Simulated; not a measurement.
# O3ClK, PBEsol: a self-consistent calculation at fixed positions

Program: an electronic-structure code (development build), plane waves with its own PAW datasets. The cell matches entry 1531970 of the Crystallography Open Database, at 1.013 times its volume per atom.

## Input

Lengths are in Å, energies in eV and positions fractional. Keys for the starting density, mixing and convergence are left out.

```yaml
crystal:
  lattice:
    - [4.291107, 0.0, 0.0]
    - [0.359075, 4.276053, 0.0]
    - [0.359075, 0.330183, 4.263289]
  atoms:
    - { symbol: O, position: [0.625, 0.625, 0.125] }
    - { symbol: O, position: [0.125, 0.625, 0.625] }
    - { symbol: O, position: [0.625, 0.125, 0.625] }
    - { symbol: Cl, position: [0.5, 0.5, 0.5] }
    - { symbol: K, position: [0.0, 0.0, 0.0] }
kpoints:
  mp_grid: { grid: [4, 4, 4], shift: [0.5, 0.5, 0.5] }
magnetization:
  spin_polarized: false
scf:
  occupations: { method: fermi_dirac }
  lower_state_search: "off"
hamiltonian:
  pseudopotentials: { kind: paw }
  xc: pbesol
basis:
  ecutwfc: 420
```

## Result

- Free energy: -4252.9117 eV per cell, -850.5823 eV per atom (its zero depends on the PAW datasets)
- Energy extrapolated to zero smearing: -4252.9098 eV per cell
- Valence electrons: 34
- k-points at the start of the run: 10
- Spin: not polarised

Electrons near each atom are the smooth valence density's integral over a sphere (radii in Å: O 0.95, Cl 1.28, K 1.40). The spheres may overlap, only waves up to 11 Å⁻¹ are summed, and the values aren't ionic charges.

| Atom | Electrons |
|---|---|
| O 1 | 5.54 |
| O 2 | 5.54 |
| O 3 | 5.54 |
| Cl 4 | 6.94 |
| K 5 | 7.95 |

Long-wave Fourier components of the smooth valence density, as its integral over the cell times exp(-iG·r), in electrons:

| h k l | d, Å | Re | Im |
|---|---|---|---|
| 1 0 0 | 4.263 | -1.76 | 3.73 |
| 0 0 1 | 4.263 | -1.76 | 3.73 |
| 0 1 0 | 4.263 | -1.76 | 3.73 |
| 1 0 1 | 3.138 | 8.64 | 4.35 |
| 0 1 1 | 3.138 | 8.64 | 4.35 |
| 1 1 0 | 3.138 | 8.64 | 4.35 |
| 1 0 -1 | 2.905 | 3.48 | 0.00 |
| 0 1 -1 | 2.905 | 3.48 | 0.00 |
| 1 -1 0 | 2.905 | 3.48 | 0.00 |
| 1 1 1 | 2.677 | -6.47 | -8.38 |
| 1 1 -1 | 2.400 | 9.55 | -7.77 |
| 1 -1 1 | 2.400 | 9.55 | -7.77 |
| 1 -1 -1 | 2.400 | 9.55 | 7.77 |
| 2 0 0 | 2.132 | 4.93 | -9.70 |

This state isn't known to be the ground state.
